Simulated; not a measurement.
# Pr4Au2P4O2, PBE: a self-consistent calculation at fixed positions

Program: an electronic-structure code (development build), plane waves with its own PAW datasets. The cell is disordered. It was generated, and needn't be a real material.

## Input

Lengths are in Å, energies in eV and positions fractional. Keys for the starting density, mixing and convergence are left out.

```yaml
crystal:
  lattice:
    - [7.019694, -0.316306, 0.894344]
    - [0.102761, 5.721432, 0.391543]
    - [-0.071844, 0.521252, 6.800305]
  atoms:
    - { symbol: Pr, position: [0.250411, 0.790557, 0.261414] }
    - { symbol: Pr, position: [0.016927, 0.763181, 0.766534] }
    - { symbol: Pr, position: [0.751675, 0.952456, 0.18478] }
    - { symbol: Pr, position: [0.640547, 0.154974, 0.697861] }
    - { symbol: Au, position: [0.594299, 0.603102, 0.923966] }
    - { symbol: Au, position: [0.419598, 0.299434, 0.234486] }
    - { symbol: P, position: [0.589374, 0.655767, 0.551623] }
    - { symbol: P, position: [0.115247, 0.174189, 0.984029] }
    - { symbol: P, position: [0.949016, 0.458, 0.468122] }
    - { symbol: P, position: [0.914261, 0.435328, 0.135721] }
    - { symbol: O, position: [0.11846, 0.330874, 0.688588] }
    - { symbol: O, position: [0.324865, 0.002542, 0.571785] }
kpoints:
  mp_grid: { grid: [3, 3, 3], shift: [0.0, 0.5, 0.0] }
magnetization:
  spin_polarized: false
scf:
  occupations: { method: fermi_dirac }
  lower_state_search: "off"
hamiltonian:
  pseudopotentials: { kind: paw }
  xc: pbe
basis:
  ecutwfc: 420
```

## Result

- Free energy: -58195.3938 eV per cell, -4849.6161 eV per atom (its zero depends on the PAW datasets)
- Energy extrapolated to zero smearing: -58194.4739 eV per cell
- Valence electrons: 122
- k-points at the start of the run: 14
- Spin: not polarised

Electrons near each atom are the smooth valence density's integral over a sphere (radii in Å: Pr 1.40, Au 1.40, P 1.39, O 0.95). The spheres may overlap, only waves up to 11 Å⁻¹ are summed, and the values aren't ionic charges.

| Atom | Electrons |
|---|---|
| Pr 1 | 10.39 |
| Pr 2 | 10.39 |
| Pr 3 | 10.47 |
| Pr 4 | 10.37 |
| Au 5 | 17.88 |
| Au 6 | 17.77 |
| P 7 | 4.33 |
| P 8 | 4.43 |
| P 9 | 4.52 |
| P 10 | 4.55 |
| O 11 | 5.46 |
| O 12 | 5.43 |

Long-wave Fourier components of the smooth valence density, as its integral over the cell times exp(-iG·r), in electrons:

| h k l | d, Å | Re | Im |
|---|---|---|---|
| 1 0 0 | 7.035 | -16.8 | 2.45 |
| 0 0 1 | 6.704 | 9.61 | -3.35 |
| 0 1 0 | 5.672 | -4.41 | 0.81 |
| 1 0 1 | 5.161 | -16.8 | 21.3 |
| 0 1 1 | 4.683 | -16.4 | 3.77 |
| 1 0 -1 | 4.595 | 5.60 | 0.78 |
| 1 -1 0 | 4.493 | 10.5 | -10.7 |
| 1 1 0 | 4.342 | -1.00 | 5.94 |
| 0 1 -1 | 4.047 | -1.95 | 9.57 |
| 1 1 1 | 3.996 | 19.4 | -5.41 |
| 1 -1 -1 | 3.808 | 20.3 | 6.38 |
| 1 -1 1 | 3.661 | 18.5 | 2.01 |
| 2 0 0 | 3.517 | 5.53 | -10.8 |
| 1 1 -1 | 3.372 | -6.61 | -2.68 |

This state isn't known to be the ground state.
